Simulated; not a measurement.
# Li2PbSiS4, PBE: a self-consistent calculation at fixed positions

Program: an electronic-structure code (development build), plane waves with its own PAW datasets. The cell is strained, with displaced atoms. It was generated, and needn't be a real material.

## Input

Lengths are in Å, energies in eV and positions fractional. Keys for the starting density, mixing and convergence are left out.

```yaml
crystal:
  lattice:
    - [-3.255514, 3.13921, 3.863344]
    - [3.216933, -3.152929, 3.842569]
    - [3.253988, 3.151402, -3.874807]
  atoms:
    - { symbol: Li, position: [0.740619, 0.253524, 0.512484] }
    - { symbol: Li, position: [0.231119, 0.733792, 0.502159] }
    - { symbol: Pb, position: [0.489767, 0.474712, 0.001015] }
    - { symbol: Si, position: [0.976314, 0.006627, 0.991392] }
    - { symbol: S, position: [0.350151, 0.350839, 0.369409] }
    - { symbol: S, position: [0.670976, 0.030859, 0.020244] }
    - { symbol: S, position: [0.965173, 0.951421, 0.598275] }
    - { symbol: S, position: [0.03094, 0.645892, 0.987277] }
kpoints:
  mp_grid: { grid: [4, 4, 4], shift: [0.0, 0.5, 0.0] }
magnetization:
  spin_polarized: false
scf:
  occupations: { method: fermi_dirac }
  lower_state_search: "off"
hamiltonian:
  pseudopotentials: { kind: paw }
  xc: pbe
basis:
  ecutwfc: 420
```

## Result

- Free energy: -16566.8203 eV per cell, -2070.8525 eV per atom (its zero depends on the PAW datasets)
- Energy extrapolated to zero smearing: -16566.8203 eV per cell
- Valence electrons: 48
- k-points at the start of the run: 32
- Spin: not polarised

Electrons near each atom are the smooth valence density's integral over a sphere (radii in Å: Li 1.40, Pb 1.40, Si 1.40, S 1.32). The spheres may overlap, only waves up to 11 Å⁻¹ are summed, and the values aren't ionic charges.

| Atom | Electrons |
|---|---|
| Li 1 | 2.95 |
| Li 2 | 2.88 |
| Pb 3 | 11.81 |
| Si 4 | 4.27 |
| S 5 | 5.46 |
| S 6 | 5.62 |
| S 7 | 5.42 |
| S 8 | 5.41 |

Long-wave Fourier components of the smooth valence density, as its integral over the cell times exp(-iG·r), in electrons:

| h k l | d, Å | Re | Im |
|---|---|---|---|
| 1 0 -1 | 4.980 | -5.04 | -0.90 |
| 0 1 0 | 4.931 | -5.13 | -1.34 |
| 0 1 -1 | 4.882 | -4.19 | -1.50 |
| 1 0 0 | 4.864 | -4.05 | 0.09 |
| 1 -1 0 | 4.512 | 10.3 | -0.68 |
| 0 0 1 | 4.509 | 9.88 | -0.59 |
| 1 1 -1 | 3.853 | 0.18 | 1.67 |
| 1 -1 -1 | 3.235 | 3.69 | 0.76 |
| 1 -1 1 | 3.145 | 4.97 | -0.40 |
| 1 1 -2 | 2.943 | 11.6 | 10.4 |
| 2 0 -1 | 2.936 | 10.3 | -5.97 |
| 0 2 -1 | 2.924 | 11.0 | -5.11 |
| 1 1 0 | 2.916 | 11.2 | 10.6 |
| 1 0 -2 | 2.704 | -6.94 | 4.13 |

This state isn't known to be the ground state.
